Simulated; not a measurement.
# CH3Cl, r2SCAN: a self-consistent calculation at fixed positions

Program: an electronic-structure code (development build), plane waves with its own PAW datasets. The system is an isolated atom, molecule or cluster in a periodic box.

## Input

Lengths are in Å, energies in eV and positions fractional. Keys for the starting density, mixing and convergence are left out.

```yaml
crystal:
  lattice:
    - [11.529693, 0.0, 0.0]
    - [0.0, 11.319838, 0.0]
    - [0.0, 0.0, 11.726226]
  atoms:
    - { symbol: C, position: [0.478386714, 0.495040307, 0.489093849] }
    - { symbol: H, position: [0.508455637, 0.475510835, 0.407899693] }
    - { symbol: H, position: [0.414852699, 0.422543525, 0.507005785] }
    - { symbol: Cl, position: [0.585147301, 0.502833613, 0.592100307] }
    - { symbol: H, position: [0.430329, 0.577456475, 0.491579217] }
kpoints:
  mp_grid: { grid: [1, 1, 1], shift: [0.0, 0.0, 0.0] }
magnetization:
  spin_polarized: false
scf:
  occupations: { method: methfessel_paxton, width: 0.0823 }
  lower_state_search: "off"
hamiltonian:
  pseudopotentials: { kind: paw }
  xc: r2scan
basis:
  ecutwfc: 500
```

## Result

- Free energy: -1384.1391 eV per cell, -276.8278 eV per atom (its zero depends on the PAW datasets)
- Energy extrapolated to zero smearing: -1384.1391 eV per cell
- Valence electrons: 14
- k-points at the start of the run: 1
- Spin: not polarised

Electrons near each atom are the smooth valence density's integral over a sphere (radii in Å: C 1.06, H 0.66, Cl 1.28). The spheres may overlap, only waves up to 11 Å⁻¹ are summed, and the values aren't ionic charges.

| Atom | Electrons |
|---|---|
| C 1 | 4.59 |
| H 2 | 0.95 |
| H 3 | 0.85 |
| Cl 4 | 6.42 |
| H 5 | 0.89 |

Long-wave Fourier components of the smooth valence density, as its integral over the cell times exp(-iG·r), in electrons:

| h k l | d, Å | Re | Im |
|---|---|---|---|
| 0 0 1 | 11.726 | -12.2 | 2.96 |
| 1 0 0 | 11.530 | -12.2 | 2.15 |
| 0 1 0 | 11.320 | -13.2 | -0.14 |
| 1 0 1 | 8.221 | 8.86 | -3.82 |
| 1 0 -1 | 8.221 | 12.5 | 0.83 |
| 0 1 1 | 8.144 | 11.3 | -2.66 |
| 0 1 -1 | 8.144 | 11.5 | 2.93 |
| 1 1 0 | 8.078 | 11.4 | -1.96 |
| 1 -1 0 | 8.078 | 11.6 | -2.22 |
| 1 1 1 | 6.652 | -8.15 | 3.49 |
| 1 1 -1 | 6.652 | -11.7 | -0.80 |
| 1 -1 1 | 6.652 | -8.51 | 3.83 |
| 1 -1 -1 | 6.652 | -11.8 | -0.64 |
| 0 0 2 | 5.863 | 7.85 | -4.13 |

This state isn't known to be the ground state.
